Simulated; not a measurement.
# F8Ti2, r2SCAN: a self-consistent calculation at fixed positions

Program: an electronic-structure code (development build), plane waves with its own PAW datasets. The cell is a known structure type with other elements put in, at an estimated volume. It was generated, and needn't be a real material.

## Input

Lengths are in Å, energies in eV and positions fractional. Keys for the starting density, mixing and convergence are left out.

```yaml
crystal:
  lattice:
    - [0.0, 7.89533624, 0.0]
    - [3.94766812, 0.0, 0.0]
    - [1.97383457, 1.97383457, -3.73202005]
  atoms:
    - { symbol: F, position: [0.1225, 0.245, 0.51] }
    - { symbol: F, position: [0.6225, 0.245, 0.51] }
    - { symbol: F, position: [0.3775, 0.755, 0.49] }
    - { symbol: F, position: [0.8775, 0.755, 0.49] }
    - { symbol: F, position: [0.25, 0.0, 0.0] }
    - { symbol: F, position: [0.75, 0.0, 0.0] }
    - { symbol: F, position: [0.0, 0.5, 0.0] }
    - { symbol: F, position: [0.5, 0.5, 0.0] }
    - { symbol: Ti, position: [0.0, 0.0, 0.0] }
    - { symbol: Ti, position: [0.5, 0.0, 0.0] }
kpoints:
  mp_grid: { grid: [3, 5, 5], shift: [0.5, 0.0, 0.5] }
magnetization:
  spin_polarized: false
scf:
  occupations: { method: cold, width: 0.0138 }
hamiltonian:
  pseudopotentials: { kind: paw }
  xc: r2scan
basis:
  ecutwfc: 500
```

## Result

- Free energy: -11499.0049 eV per cell, -1149.9005 eV per atom (its zero depends on the PAW datasets)
- Energy extrapolated to zero smearing: -11499.0049 eV per cell
- Valence electrons: 80
- k-points at the start of the run: 24
- Spin: not polarised

Electrons near each atom are the smooth valence density's integral over a sphere (radii in Å: F 0.96, Ti 1.40). The spheres may overlap, only waves up to 11 Å⁻¹ are summed, and the values aren't ionic charges.

| Atom | Electrons |
|---|---|
| F 1 | 6.71 |
| F 2 | 6.71 |
| F 3 | 6.71 |
| F 4 | 6.71 |
| F 5 | 6.75 |
| F 6 | 6.75 |
| F 7 | 6.75 |
| F 8 | 6.75 |
| Ti 9 | 11.79 |
| Ti 10 | 11.79 |

Long-wave Fourier components of the smooth valence density, as the integral over the cell of the density times exp(-iG·r), in electrons:

| h k l | d, Å | Re | Im |
|---|---|---|---|
| 0 0 1 | 3.732 | 15.8 | 0.00 |
| 2 0 1 | 3.490 | 16.2 | 0.00 |
| 0 1 0 | 3.490 | 16.2 | 0.00 |
| 0 1 1 | 3.490 | 16.2 | 0.00 |
| 2 0 0 | 3.490 | 16.2 | 0.00 |
| 2 1 1 | 2.791 | 13.3 | 0.00 |
| 2 -1 0 | 2.791 | 13.3 | 0.00 |
| 2 -1 1 | 2.235 | -24.8 | 0.00 |
| 2 1 2 | 2.235 | -24.8 | 0.00 |
| 2 1 0 | 2.235 | -24.8 | 0.00 |
| 2 -1 -1 | 2.235 | -24.8 | 0.00 |
| 2 0 2 | 2.105 | 8.21 | 0.00 |
| 0 1 2 | 2.105 | 8.21 | 0.00 |
| 0 1 -1 | 2.105 | 8.21 | 0.00 |

This state isn't known to be the ground state.
